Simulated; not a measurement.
# Sb2Mn2Eu, PBE +U: a self-consistent calculation at fixed positions

Program: an electronic-structure code (development build), plane waves with its own PAW datasets. The cell is strained, with displaced atoms. It was generated, and needn't be a real material.

## Input

Lengths are in Å, energies in eV and positions fractional. Keys for the starting density, mixing and convergence are left out.

```yaml
crystal:
  lattice:
    - [4.617448, 0.005579, -0.017943]
    - [-2.303892, 3.966821, 0.064604]
    - [-0.030075, 0.107674, 7.779191]
  atoms:
    - { symbol: Sb, position: [0.366596, 0.664076, 0.271232] }
    - { symbol: Sb, position: [0.69632, 0.343526, 0.748566] }
    - { symbol: Mn, position: [0.355939, 0.674273, 0.601168] }
    - { symbol: Mn, position: [0.651529, 0.306192, 0.38745] }
    - { symbol: Eu, position: [0.998097, 0.029583, 0.011398] }
kpoints:
  mp_grid: { grid: [5, 5, 3], shift: [0.5, 0.5, 0.5] }
magnetization:
  spin_polarized: true
scf:
  occupations: { method: fermi_dirac }
hamiltonian:
  pseudopotentials: { kind: paw }
  xc: pbe
  hubbard:
    projectors: all-electron-ortho-atomic
    sites:
      - { species: Eu, l: f, u_eff: 6.32 }
      - { species: Mn, l: d, u_eff: 4.45 }
basis:
  ecutwfc: 420
```

## Result

- Free energy: -29531.9195 eV per cell, -5906.3839 eV per atom (its zero depends on the PAW datasets)
- Energy extrapolated to zero smearing: -29531.9176 eV per cell
- Valence electrons: 77
- k-points at the start of the run: 38
- Spin: collinear
- Total spin moment of the cell: about 7.0 μB

Electrons near each atom are the smooth valence density's integral over a sphere (radii in Å: Sb 1.40, Mn 1.40, Eu 1.40). The spheres may overlap, only waves up to 11 Å⁻¹ are summed, and the values aren't ionic charges. The spin moments are the program's own, from other spheres that don't overlap.

| Atom | Electrons | Spin moment, μB |
|---|---|---|
| Sb 1 | 13.37 | -0.01 |
| Sb 2 | 13.26 | -0.04 |
| Mn 3 | 13.91 | 4.36 |
| Mn 4 | 13.90 | -4.46 |
| Eu 5 | 14.83 | 6.93 |

Long-wave Fourier components of the smooth valence density, as its integral over the cell times exp(-iG·r), in electrons:

| h k l | d, Å | Re | Im |
|---|---|---|---|
| 0 0 1 | 7.777 | -8.59 | -1.72 |
| 1 0 0 | 3.996 | -13.1 | 2.68 |
| 1 -1 0 | 3.987 | -9.64 | 5.09 |
| 0 1 0 | 3.969 | -9.39 | -2.50 |
| 0 0 2 | 3.888 | -4.23 | 1.33 |
| 1 -1 -1 | 3.578 | 14.1 | 2.42 |
| 0 1 1 | 3.575 | 23.0 | -4.96 |
| 1 0 1 | 3.564 | 16.7 | 3.93 |
| 1 0 -1 | 3.543 | 28.4 | -1.49 |
| 1 -1 1 | 3.518 | 25.5 | -2.78 |
| 0 1 -1 | 3.496 | 14.5 | -1.40 |
| 0 1 2 | 2.817 | 31.3 | -1.92 |
| 1 -1 -2 | 2.813 | -0.28 | 5.59 |
| 1 0 2 | 2.797 | 1.09 | -5.42 |

This state isn't known to be the ground state.
